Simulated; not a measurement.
# IrCs2F6, a composed functional: a self-consistent calculation at fixed positions

Program: an electronic-structure code (development build), plane waves with its own PAW datasets. The cell is strained, with displaced atoms. It was generated, and needn't be a real material.

## Input

Lengths are in Å, energies in eV and positions fractional. Keys for the starting density, mixing and convergence are left out.

```yaml
crystal:
  lattice:
    - [6.209594, 0.042309, -0.039308]
    - [-3.068157, 5.309387, 0.05635]
    - [-0.031539, 0.033998, 4.913427]
  atoms:
    - { symbol: Ir, position: [0.999365, 0.99048, 0.478716] }
    - { symbol: Cs, position: [0.671797, 0.324489, 0.1496] }
    - { symbol: Cs, position: [0.302203, 0.640672, 0.794107] }
    - { symbol: F, position: [0.195016, 0.329472, 0.246864] }
    - { symbol: F, position: [0.726897, 0.856944, 0.291316] }
    - { symbol: F, position: [0.154708, 0.841394, 0.282386] }
    - { symbol: F, position: [0.297827, 0.13818, 0.737683] }
    - { symbol: F, position: [0.85916, 0.681296, 0.73874] }
    - { symbol: F, position: [0.866135, 0.186398, 0.709767] }
kpoints:
  mp_grid: { grid: [2, 2, 3], shift: [0, 0, 0] }
magnetization:
  spin_polarized: false
scf:
  occupations: { method: gaussian, width: 0.1064 }
hamiltonian:
  pseudopotentials: { kind: paw }
  xc: { exchange: pbe, correlation: pbe, exx: { coeff: 0.166 } }
basis:
  ecutwfc: 420
```

## Result

The hybrid ran on the mesh above. Its free energy and density were then corrected to a 4×4×4 mesh, by adding the change that a PBE run showed between the two meshes.

- Free energy: -28132.3612 eV per cell, -3125.8179 eV per atom (its zero depends on the PAW datasets)
- Valence electrons: 77
- k-points at the start of the run: 8
- Spin: not polarised

Electrons near each atom are the smooth valence density's integral over a sphere (radii in Å: Ir 1.40, Cs 1.40, F 0.96). The spheres may overlap, only waves up to 11 Å⁻¹ are summed, and the values aren't ionic charges.

| Atom | Electrons |
|---|---|
| Ir 1 | 16.45 |
| Cs 2 | 6.71 |
| Cs 3 | 6.72 |
| F 4 | 6.68 |
| F 5 | 6.87 |
| F 6 | 6.74 |
| F 7 | 6.70 |
| F 8 | 6.69 |
| F 9 | 6.68 |

Long-wave Fourier components of the smooth valence density, as its integral over the cell times exp(-iG·r), in electrons:

| h k l | d, Å | Re | Im |
|---|---|---|---|
| 1 0 0 | 5.398 | 20.6 | -1.83 |
| 1 -1 0 | 5.333 | 16.9 | -2.46 |
| 0 1 0 | 5.330 | 15.6 | -0.25 |
| 0 0 1 | 4.913 | -13.6 | -0.62 |
| 1 -1 -1 | 3.646 | -15.7 | 3.08 |
| 1 0 -1 | 3.641 | -13.0 | -0.76 |
| 0 1 1 | 3.638 | -12.8 | -5.67 |
| 1 0 1 | 3.626 | -15.5 | -0.44 |
| 0 1 -1 | 3.587 | -17.7 | -0.18 |
| 1 -1 1 | 3.581 | -10.9 | -4.82 |
| 2 -1 0 | 3.104 | 6.17 | -1.39 |
| 1 1 0 | 3.102 | 6.12 | 3.03 |
| 1 -2 0 | 3.066 | 4.98 | -3.27 |
| 2 0 0 | 2.699 | -11.0 | 3.12 |

This state isn't known to be the ground state.
